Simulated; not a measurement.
# In4As4Ca2, r2SCAN: a self-consistent calculation at fixed positions

Program: an electronic-structure code (development build), plane waves with its own PAW datasets. The cell is strained, with displaced atoms. It was generated, and needn't be a real material.

## Input

Lengths are in Å, energies in eV and positions fractional. Keys for the starting density, mixing and convergence are left out.

```yaml
crystal:
  lattice:
    - [4.208249, -0.000869, 0.001509]
    - [-2.104877, 3.570505, 0.038549]
    - [0.006447, 0.193933, 17.327022]
  atoms:
    - { symbol: In, position: [0.336025, 0.647044, 0.174601] }
    - { symbol: In, position: [0.661556, 0.324849, 0.672854] }
    - { symbol: In, position: [0.328491, 0.654086, 0.323571] }
    - { symbol: In, position: [0.676249, 0.34063, 0.829509] }
    - { symbol: As, position: [0.335088, 0.639151, 0.602555] }
    - { symbol: As, position: [0.65132, 0.327361, 0.09868] }
    - { symbol: As, position: [0.35851, 0.676064, 0.893476] }
    - { symbol: As, position: [0.660201, 0.326474, 0.394182] }
    - { symbol: Ca, position: [0.978028, 0.98375, 0.003727] }
    - { symbol: Ca, position: [0.997561, 0.98625, 0.501175] }
kpoints:
  mp_grid: { grid: [5, 5, 1], shift: [0.0, 0.0, 0.0] }
magnetization:
  spin_polarized: false
scf:
  occupations: { method: methfessel_paxton, width: 0.0105 }
  lower_state_search: "off"
hamiltonian:
  pseudopotentials: { kind: paw }
  xc: r2scan
basis:
  ecutwfc: 500
```

## Result

- Free energy: -45556.2932 eV per cell, -4555.6293 eV per atom (its zero depends on the PAW datasets)
- Energy extrapolated to zero smearing: -45556.2932 eV per cell
- Valence electrons: 132
- k-points at the start of the run: 13
- Spin: not polarised

Electrons near each atom are the smooth valence density's integral over a sphere (radii in Å: In 1.40, As 1.40, Ca 1.40). The spheres may overlap, only waves up to 11 Å⁻¹ are summed, and the values aren't ionic charges.

| Atom | Electrons |
|---|---|
| In 1 | 11.50 |
| In 2 | 11.49 |
| In 3 | 11.53 |
| In 4 | 11.53 |
| As 5 | 14.24 |
| As 6 | 14.23 |
| As 7 | 14.25 |
| As 8 | 14.21 |
| Ca 9 | 8.44 |
| Ca 10 | 8.42 |

Long-wave Fourier components of the smooth valence density, as its integral over the cell times exp(-iG·r), in electrons:

| h k l | d, Å | Re | Im |
|---|---|---|---|
| 0 0 1 | 17.324 | 0.47 | -0.09 |
| 0 0 2 | 8.662 | 5.86 | 0.02 |
| 0 0 3 | 5.775 | 0.65 | 0.77 |
| 0 0 4 | 4.331 | -40.5 | -3.73 |
| 1 -1 0 | 3.626 | -22.8 | 1.78 |
| 1 0 0 | 3.625 | -30.1 | 1.29 |
| 0 1 0 | 3.569 | -28.9 | -1.00 |
| 1 -1 -1 | 3.557 | -2.48 | 0.07 |
| 1 0 1 | 3.556 | -5.80 | 1.70 |
| 1 -1 1 | 3.542 | 2.41 | -0.44 |
| 1 0 -1 | 3.539 | 2.68 | 2.18 |
| 0 1 1 | 3.511 | 3.32 | 1.07 |
| 0 1 -1 | 3.481 | -1.27 | 0.77 |
| 0 0 5 | 3.465 | -0.83 | -3.42 |

This state isn't known to be the ground state.
